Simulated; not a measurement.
# Si2Co3Hf, PBE: a self-consistent calculation at fixed positions

Program: an electronic-structure code (development build), plane waves with its own PAW datasets. The cell is a known structure type with other elements put in, then strained and with its atoms displaced. It was generated, and needn't be a real material.

## Input

Lengths are in Å, energies in eV and positions fractional. Keys for the starting density, mixing and convergence are left out.

```yaml
crystal:
  lattice:
    - [2.791918, 4.775745, 0.10002]
    - [-2.653499, 4.695829, 0.012645]
    - [0.054808, 0.040802, 3.246865]
  atoms:
    - { symbol: Si, position: [0.302241, 0.335461, 0.011766] }
    - { symbol: Si, position: [0.655919, 0.677557, 0.047806] }
    - { symbol: Co, position: [0.495831, 0.523773, 0.485397] }
    - { symbol: Co, position: [0.516835, 0.973361, 0.528537] }
    - { symbol: Co, position: [0.036051, 0.465858, 0.504384] }
    - { symbol: Hf, position: [0.992034, 0.002966, 0.989965] }
kpoints:
  mp_grid: { grid: [4, 4, 6], shift: [0.5, 0.0, 0.5] }
magnetization:
  spin_polarized: false
scf:
  occupations: { method: fermi_dirac }
  lower_state_search: "off"
hamiltonian:
  pseudopotentials: { kind: paw }
  xc: pbe
basis:
  ecutwfc: 420
```

## Result

- Free energy: -32373.1145 eV per cell, -5395.5191 eV per atom (its zero depends on the PAW datasets)
- Energy extrapolated to zero smearing: -32373.0241 eV per cell
- Valence electrons: 85
- k-points at the start of the run: 48
- Spin: not polarised

Electrons near each atom are the smooth valence density's integral over a sphere (radii in Å: Si 1.40, Co 1.39, Hf 1.40). The spheres may overlap, only waves up to 11 Å⁻¹ are summed, and the values aren't ionic charges.

| Atom | Electrons |
|---|---|
| Si 1 | 4.29 |
| Si 2 | 4.40 |
| Co 3 | 17.13 |
| Co 4 | 17.30 |
| Co 5 | 17.34 |
| Hf 6 | 23.69 |

Long-wave Fourier components of the smooth valence density, as its integral over the cell times exp(-iG·r), in electrons:

| h k l | d, Å | Re | Im |
|---|---|---|---|
| 1 0 0 | 4.777 | 4.22 | -1.40 |
| 1 1 0 | 4.733 | 3.78 | -2.18 |
| 0 1 0 | 4.660 | 4.64 | 1.24 |
| 0 0 1 | 3.245 | -18.5 | 2.09 |
| 2 1 0 | 2.764 | 6.17 | 5.34 |
| 1 0 1 | 2.736 | 27.3 | 2.95 |
| 1 -1 0 | 2.721 | 7.07 | 12.0 |
| 1 1 1 | 2.707 | 26.7 | 0.12 |
| 1 2 0 | 2.696 | 6.14 | 3.19 |
| 0 1 -1 | 2.683 | 26.9 | -5.54 |
| 1 1 -1 | 2.647 | 26.8 | 4.84 |
| 0 1 1 | 2.643 | 26.7 | 2.53 |
| 1 0 -1 | 2.635 | 26.9 | 1.95 |
| 2 0 0 | 2.389 | 45.6 | -5.42 |

This state isn't known to be the ground state.
